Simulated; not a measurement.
# N4Ti4I4, PBE: a self-consistent calculation at fixed positions

Program: an electronic-structure code (development build), plane waves with its own PAW datasets. The cell is a slab in vacuum. It was generated, and needn't be a real material.

## Input

Lengths are in Å, energies in eV and positions fractional. Keys for the starting density, mixing and convergence are left out.

```yaml
crystal:
  lattice:
    - [4.064336, 0.0, 0.0]
    - [0.006387, 3.593404, 0.0]
    - [0.0, 0.0, 31.37596226]
  atoms:
    - { symbol: "N", position: [0.048262, 0.987466, 0.34478206] }
    - { symbol: "N", position: [0.072835, 0.016522, 0.63890514] }
    - { symbol: "N", position: [0.511028, 0.518299, 0.3618969] }
    - { symbol: "N", position: [0.563226, 0.492608, 0.65348945] }
    - { symbol: Ti, position: [0.007151, 0.512653, 0.37881434] }
    - { symbol: Ti, position: [0.060923, 0.488634, 0.66787968] }
    - { symbol: Ti, position: [0.51538, 0.98376, 0.33349465] }
    - { symbol: Ti, position: [0.545646, 0.02388, 0.62378834] }
    - { symbol: I, position: [0.048538, 0.043375, 0.44754823] }
    - { symbol: I, position: [0.074933, 0.000454, 0.73357296] }
    - { symbol: I, position: [0.495425, 0.501238, 0.26642704] }
    - { symbol: I, position: [0.559459, 0.499804, 0.55451783] }
kpoints:
  mp_grid: { grid: [5, 5, 1], shift: [0.0, 0.0, 0.0] }
magnetization:
  spin_polarized: false
scf:
  occupations: { method: fermi_dirac }
hamiltonian:
  pseudopotentials: { kind: paw }
  xc: pbe
basis:
  ecutwfc: 420
```

## Result

- Free energy: -41599.4268 eV per cell, -3466.6189 eV per atom (its zero depends on the PAW datasets)
- Energy extrapolated to zero smearing: -41599.4184 eV per cell
- Valence electrons: 136
- k-points at the start of the run: 13
- Spin: not polarised

Electrons near each atom are the smooth valence density's integral over a sphere (radii in Å: N 1.02, Ti 1.40, I 1.40). The spheres may overlap, only waves up to 11 Å⁻¹ are summed, and the values aren't ionic charges.

| Atom | Electrons |
|---|---|
| N 1 | 4.91 |
| N 2 | 4.96 |
| N 3 | 4.95 |
| N 4 | 4.94 |
| Ti 5 | 11.17 |
| Ti 6 | 11.44 |
| Ti 7 | 11.55 |
| Ti 8 | 11.40 |
| I 9 | 15.13 |
| I 10 | 15.16 |
| I 11 | 15.14 |
| I 12 | 15.13 |

Long-wave Fourier components of the smooth valence density, as the integral over the cell of the density times exp(-iG·r), in electrons:

| h k l | d, Å | Re | Im |
|---|---|---|---|
| 0 0 1 | 31.376 | -76.5 | 0.38 |
| 0 0 2 | 15.688 | -22.9 | -0.29 |
| 0 0 3 | 10.459 | 48.4 | -0.21 |
| 0 0 4 | 7.844 | -12.9 | 0.62 |
| 0 0 5 | 6.275 | -4.33 | -0.59 |
| 0 0 6 | 5.229 | -4.90 | 0.25 |
| 0 0 7 | 4.482 | -0.09 | -0.05 |
| 1 0 0 | 4.064 | -1.62 | -6.77 |
| 1 0 1 | 4.031 | 3.45 | 18.3 |
| 1 0 -1 | 4.031 | -3.26 | -17.5 |
| 1 0 2 | 3.934 | 5.98 | 19.4 |
| 1 0 -2 | 3.934 | -1.85 | -3.90 |
| 0 0 8 | 3.922 | 9.60 | 0.23 |
| 1 0 3 | 3.788 | -15.0 | -54.9 |

This state isn't known to be the ground state.
